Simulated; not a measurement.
# C2NSiH7, B3LYP: a self-consistent calculation at fixed positions

Program: an electronic-structure code (development build), plane waves with its own PAW datasets. The system is an isolated atom, molecule or cluster in a periodic box.

## Input

Lengths are in Å, energies in eV and positions fractional. Keys for the starting density, mixing and convergence are left out.

```yaml
crystal:
  lattice:
    - [11.599617, 0.0, 0.0]
    - [0.0, 12.254954, 0.0]
    - [0.0, 0.0, 14.740143]
  atoms:
    - { symbol: C, position: [0.520507214, 0.48392414, 0.633511988] }
    - { symbol: "N", position: [0.472751902, 0.531078077, 0.557548499] }
    - { symbol: Si, position: [0.544159669, 0.470426645, 0.457240487] }
    - { symbol: C, position: [0.557966359, 0.549413312, 0.369540845] }
    - { symbol: H, position: [0.612140954, 0.497934725, 0.639669801] }
    - { symbol: H, position: [0.473373857, 0.512272121, 0.694777979] }
    - { symbol: H, position: [0.512373966, 0.392880801, 0.631624831] }
    - { symbol: H, position: [0.387859046, 0.496584395, 0.557944091] }
    - { symbol: H, position: [0.582568315, 0.367118175, 0.462205005] }
    - { symbol: H, position: [0.516297487, 0.632881825, 0.365964428] }
    - { symbol: H, position: [0.59442371, 0.513289277, 0.305222021] }
kpoints:
  mp_grid: { grid: [1, 1, 1], shift: [0, 0, 0] }
magnetization:
  spin_polarized: false
scf:
  occupations: { method: gaussian, width: 0.0781 }
hamiltonian:
  pseudopotentials: { kind: paw }
  xc: b3lyp
basis:
  ecutwfc: 420
```

## Result

- Free energy: -1641.2201 eV per cell, -149.2018 eV per atom (its zero depends on the PAW datasets)
- Valence electrons: 24
- k-points at the start of the run: 1
- Spin: not polarised

Electrons near each atom are the smooth valence density's integral over a sphere (radii in Å: C 1.06, N 1.02, Si 1.40, H 0.66). The spheres may overlap, only waves up to 11 Å⁻¹ are summed, and the values aren't ionic charges.

| Atom | Electrons |
|---|---|
| C 1 | 4.87 |
| N 2 | 5.42 |
| Si 3 | 4.56 |
| C 4 | 4.28 |
| H 5 | 0.90 |
| H 6 | 0.87 |
| H 7 | 0.87 |
| H 8 | 0.88 |
| H 9 | 0.81 |
| H 10 | 0.81 |
| H 11 | 0.81 |

Long-wave Fourier components of the smooth valence density, as its integral over the cell times exp(-iG·r), in electrons:

| h k l | d, Å | Re | Im |
|---|---|---|---|
| 0 0 1 | 14.740 | -18.0 | 1.56 |
| 0 1 0 | 12.255 | -21.9 | 0.76 |
| 1 0 0 | 11.600 | -21.8 | 3.12 |
| 0 1 1 | 9.424 | 17.8 | -2.16 |
| 0 1 -1 | 9.424 | 14.9 | 1.45 |
| 1 0 1 | 9.116 | 18.0 | -3.67 |
| 1 0 -1 | 9.116 | 14.7 | -0.25 |
| 1 1 0 | 8.424 | 20.1 | -3.45 |
| 1 -1 0 | 8.424 | 19.6 | -1.95 |
| 0 0 2 | 7.370 | 5.33 | -2.41 |
| 1 1 1 | 7.314 | -18.1 | 4.37 |
| 1 1 -1 | 7.314 | -12.4 | -0.33 |
| 1 -1 1 | 7.314 | -14.7 | 2.70 |
| 1 -1 -1 | 7.314 | -14.4 | -0.23 |

This state isn't known to be the ground state.
